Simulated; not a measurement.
# Y4Na4O8, PBE: a self-consistent calculation at fixed positions

Program: an electronic-structure code (development build), plane waves with its own PAW datasets. The cell is strained, with displaced atoms. It was generated, and needn't be a real material.

## Input

Lengths are in Å, energies in eV and positions fractional. Keys for the starting density, mixing and convergence are left out.

```yaml
crystal:
  lattice:
    - [-0.152788, 6.87778, 3.408309]
    - [5.031028, -0.041475, 3.369527]
    - [5.169548, -0.085149, -3.36364]
  atoms:
    - { symbol: "Y", position: [0.625886, 0.677778, 0.068714] }
    - { symbol: "Y", position: [0.378123, 0.316358, 0.936274] }
    - { symbol: Na, position: [0.130042, 0.42633, 0.330363] }
    - { symbol: Na, position: [0.882484, 0.56033, 0.696288] }
    - { symbol: "Y", position: [0.095201, 0.949707, 0.805065] }
    - { symbol: "Y", position: [0.921136, 0.045164, 0.196946] }
    - { symbol: O, position: [0.610291, 0.93545, 0.263094] }
    - { symbol: O, position: [0.627029, 0.44304, 0.847439] }
    - { symbol: O, position: [0.374501, 0.06101, 0.729062] }
    - { symbol: O, position: [0.386288, 0.559977, 0.154141] }
    - { symbol: Na, position: [0.622252, 0.190599, 0.55611] }
    - { symbol: Na, position: [0.380632, 0.805353, 0.442138] }
    - { symbol: O, position: [0.118493, 0.174481, 0.041579] }
    - { symbol: O, position: [0.126071, 0.70387, 0.572953] }
    - { symbol: O, position: [0.870718, 0.839195, 0.945293] }
    - { symbol: O, position: [0.872647, 0.295739, 0.42394] }
kpoints:
  mp_grid: { grid: [3, 4, 4], shift: [0.0, 0.0, 0.0] }
magnetization:
  spin_polarized: false
scf:
  occupations: { method: gaussian, width: 0.1135 }
  lower_state_search: "off"
hamiltonian:
  pseudopotentials: { kind: paw }
  xc: pbe
basis:
  ecutwfc: 420
```

## Result

- Free energy: -25903.6629 eV per cell, -1618.9789 eV per atom (its zero depends on the PAW datasets)
- Energy extrapolated to zero smearing: -25903.6629 eV per cell
- Valence electrons: 128
- k-points at the start of the run: 26
- Spin: not polarised

Electrons near each atom are the smooth valence density's integral over a sphere (radii in Å: Y 1.40, Na 1.40, O 0.95). The spheres may overlap, only waves up to 11 Å⁻¹ are summed, and the values aren't ionic charges.

| Atom | Electrons |
|---|---|
| Y 1 | 8.98 |
| Y 2 | 8.93 |
| Na 3 | 8.36 |
| Na 4 | 8.38 |
| Y 5 | 8.95 |
| Y 6 | 9.02 |
| O 7 | 5.63 |
| O 8 | 5.63 |
| O 9 | 5.63 |
| O 10 | 5.65 |
| Na 11 | 8.38 |
| Na 12 | 8.38 |
| O 13 | 5.69 |
| O 14 | 5.66 |
| O 15 | 5.65 |
| O 16 | 5.65 |

Long-wave Fourier components of the smooth valence density, as the integral over the cell of the density times exp(-iG·r), in electrons:

| h k l | d, Å | Re | Im |
|---|---|---|---|
| 1 0 0 | 6.854 | 1.59 | -0.68 |
| 1 0 -1 | 5.285 | -4.35 | -0.08 |
| 0 0 1 | 5.196 | 5.00 | 0.48 |
| 0 1 0 | 5.164 | 2.12 | -0.43 |
| 1 1 0 | 5.153 | 3.99 | -1.73 |
| 0 1 1 | 5.098 | 1.22 | 0.13 |
| 1 -1 -1 | 4.139 | 3.69 | 0.25 |
| 1 1 1 | 4.044 | -2.51 | -1.58 |
| 2 0 -1 | 3.600 | 4.70 | 2.45 |
| 1 -1 0 | 3.538 | 2.75 | 0.21 |
| 2 1 0 | 3.527 | 2.37 | 0.25 |
| 1 0 1 | 3.517 | -2.51 | 2.52 |
| 2 0 0 | 3.427 | 8.07 | -0.55 |
| 1 1 -1 | 3.366 | 2.13 | -0.14 |

This state isn't known to be the ground state.
